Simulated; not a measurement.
# InNSc3Pb4Pr2Au2, PBE: a self-consistent calculation at fixed positions

Program: an electronic-structure code (development build), plane waves with its own PAW datasets. The cell is a stack of two films. It was generated, and needn't be a real material.

## Input

Lengths are in Å, energies in eV and positions fractional. Keys for the starting density, mixing and convergence are left out.

```yaml
crystal:
  lattice:
    - [4.440684, 0.019124, -0.159073]
    - [-0.019124, -4.49394, -0.018968]
    - [-0.549008, 0.065463, 16.037552]
  atoms:
    - { symbol: In, position: [0.35056, 0.069413, 0.204307] }
    - { symbol: "N", position: [0.876951, 0.596971, 0.073384] }
    - { symbol: Sc, position: [0.836316, 0.117005, 0.063144] }
    - { symbol: Sc, position: [0.381741, 0.59721, 0.064628] }
    - { symbol: Sc, position: [0.878008, 0.576704, 0.207431] }
    - { symbol: Pb, position: [0.177843, 0.096066, 0.791098] }
    - { symbol: Pb, position: [0.627641, 0.605665, 0.376443] }
    - { symbol: Pr, position: [0.614938, 0.554389, 0.754472] }
    - { symbol: Pr, position: [0.160597, 0.094327, 0.406741] }
    - { symbol: Pb, position: [0.103454, 0.60911, 0.577069] }
    - { symbol: Pb, position: [0.612182, 0.068877, 0.574882] }
    - { symbol: Au, position: [0.164482, 0.550639, 0.91171] }
    - { symbol: Au, position: [0.652896, 0.02214, 0.909146] }
kpoints:
  mp_grid: { grid: [4, 4, 2], shift: [0.0, 0.0, 0.0] }
magnetization:
  spin_polarized: false
scf:
  occupations: { method: fermi_dirac }
  lower_state_search: "off"
hamiltonian:
  pseudopotentials: { kind: paw }
  xc: pbe
basis:
  ecutwfc: 420
```

## Result

- Free energy: -100186.7941 eV per cell, -7706.6765 eV per atom (its zero depends on the PAW datasets)
- Energy extrapolated to zero smearing: -100186.2638 eV per cell
- Valence electrons: 171
- k-points at the start of the run: 20
- Spin: not polarised

Electrons near each atom are the smooth valence density's integral over a sphere (radii in Å: In 1.40, N 1.02, Sc 1.40, Pb 1.40, Pr 1.40, Au 1.40). The spheres may overlap, only waves up to 11 Å⁻¹ are summed, and the values aren't ionic charges.

| Atom | Electrons |
|---|---|
| In 1 | 11.55 |
| N 2 | 4.85 |
| Sc 3 | 9.71 |
| Sc 4 | 9.73 |
| Sc 5 | 9.56 |
| Pb 6 | 12.21 |
| Pb 7 | 12.16 |
| Pr 8 | 10.44 |
| Pr 9 | 10.43 |
| Pb 10 | 12.06 |
| Pb 11 | 12.08 |
| Au 12 | 17.83 |
| Au 13 | 17.85 |

Long-wave Fourier components of the smooth valence density, as its integral over the cell times exp(-iG·r), in electrons:

| h k l | d, Å | Re | Im |
|---|---|---|---|
| 0 0 1 | 16.007 | 21.6 | 8.55 |
| 0 0 2 | 8.004 | 10.3 | 11.5 |
| 0 0 3 | 5.336 | -13.3 | 11.2 |
| 0 1 0 | 4.494 | -1.06 | 4.70 |
| 1 0 0 | 4.433 | -3.85 | -1.43 |
| 1 0 -1 | 4.351 | -1.87 | 1.29 |
| 0 1 -1 | 4.336 | -4.75 | -3.61 |
| 0 1 1 | 4.317 | 0.55 | 2.89 |
| 1 0 1 | 4.197 | 6.49 | 0.36 |
| 0 0 4 | 4.002 | -20.9 | -2.89 |
| 1 0 -2 | 3.998 | -1.58 | 7.60 |
| 0 1 -2 | 3.933 | -1.30 | 0.23 |
| 0 1 2 | 3.904 | 1.01 | 7.50 |
| 1 0 2 | 3.767 | 9.00 | 0.95 |

This state isn't known to be the ground state.
